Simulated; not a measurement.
# RhTb, HSE06: a self-consistent calculation at fixed positions

Program: an electronic-structure code (development build), plane waves with its own PAW datasets. The cell is a known structure type with other elements put in, at an estimated volume. It was generated, and needn't be a real material.

## Input

Lengths are in Å, energies in eV and positions fractional. Keys for the starting density, mixing and convergence are left out.

```yaml
crystal:
  lattice:
    - [3.426177, 0.0, 0.0]
    - [0.0, 3.426177, 0.0]
    - [0.0, 0.0, 3.426177]
  atoms:
    - { symbol: Rh, position: [0.5, 0.5, 0.5], spin: 1.0 }
    - { symbol: Tb, position: [0.0, 0.0, 0.0], spin: -6.0 }
kpoints:
  mp_grid: { grid: [5, 5, 5], shift: [0, 0, 0] }
magnetization:
  spin_polarized: true
scf:
  occupations: { method: fermi_dirac, width: 0.0909 }
hamiltonian:
  pseudopotentials: { kind: paw }
  xc: hse06
basis:
  ecutwfc: 420
```

## Result

- Free energy: -16352.2233 eV per cell, -8176.1116 eV per atom (its zero depends on the PAW datasets)
- Energy extrapolated to zero smearing: -16352.2214 eV per cell
- Valence electrons: 36
- k-points at the start of the run: 10
- Spin: collinear
- Total spin moment of the cell: about -6.0 μB

Electrons near each atom are the smooth valence density's integral over a sphere (radii in Å: Rh 1.40, Tb 1.40). The spheres may overlap, only waves up to 11 Å⁻¹ are summed, and the values aren't ionic charges. The spin moments are the program's own, from other spheres that don't overlap.

| Atom | Electrons | Spin moment, μB |
|---|---|---|
| Rh 1 | 16.29 | 0.21 |
| Tb 2 | 16.76 | -6.07 |

Long-wave Fourier components of the smooth valence density, as its integral over the cell times exp(-iG·r), in electrons:

| h k l | d, Å | Re | Im |
|---|---|---|---|
| 0 0 1 | 3.426 | 0.68 | 0.00 |
| 0 1 0 | 3.426 | 0.68 | 0.00 |
| 1 0 0 | 3.426 | 0.68 | 0.00 |
| 0 1 1 | 2.423 | 18.1 | 0.00 |
| 0 1 -1 | 2.423 | 18.1 | 0.00 |
| 1 0 1 | 2.423 | 18.1 | 0.00 |
| 1 0 -1 | 2.423 | 18.1 | 0.00 |
| 1 1 0 | 2.423 | 18.1 | 0.00 |
| 1 -1 0 | 2.423 | 18.1 | 0.00 |
| 1 1 1 | 1.978 | 1.05 | 0.00 |
| 1 1 -1 | 1.978 | 1.02 | 0.00 |
| 1 -1 1 | 1.978 | 1.02 | 0.00 |
| 1 -1 -1 | 1.978 | 1.02 | 0.00 |
| 0 0 2 | 1.713 | 11.0 | 0.00 |

This state isn't known to be the ground state. A hybrid can settle in a wrong state on a partly filled d or f shell, so these values are doubtful.
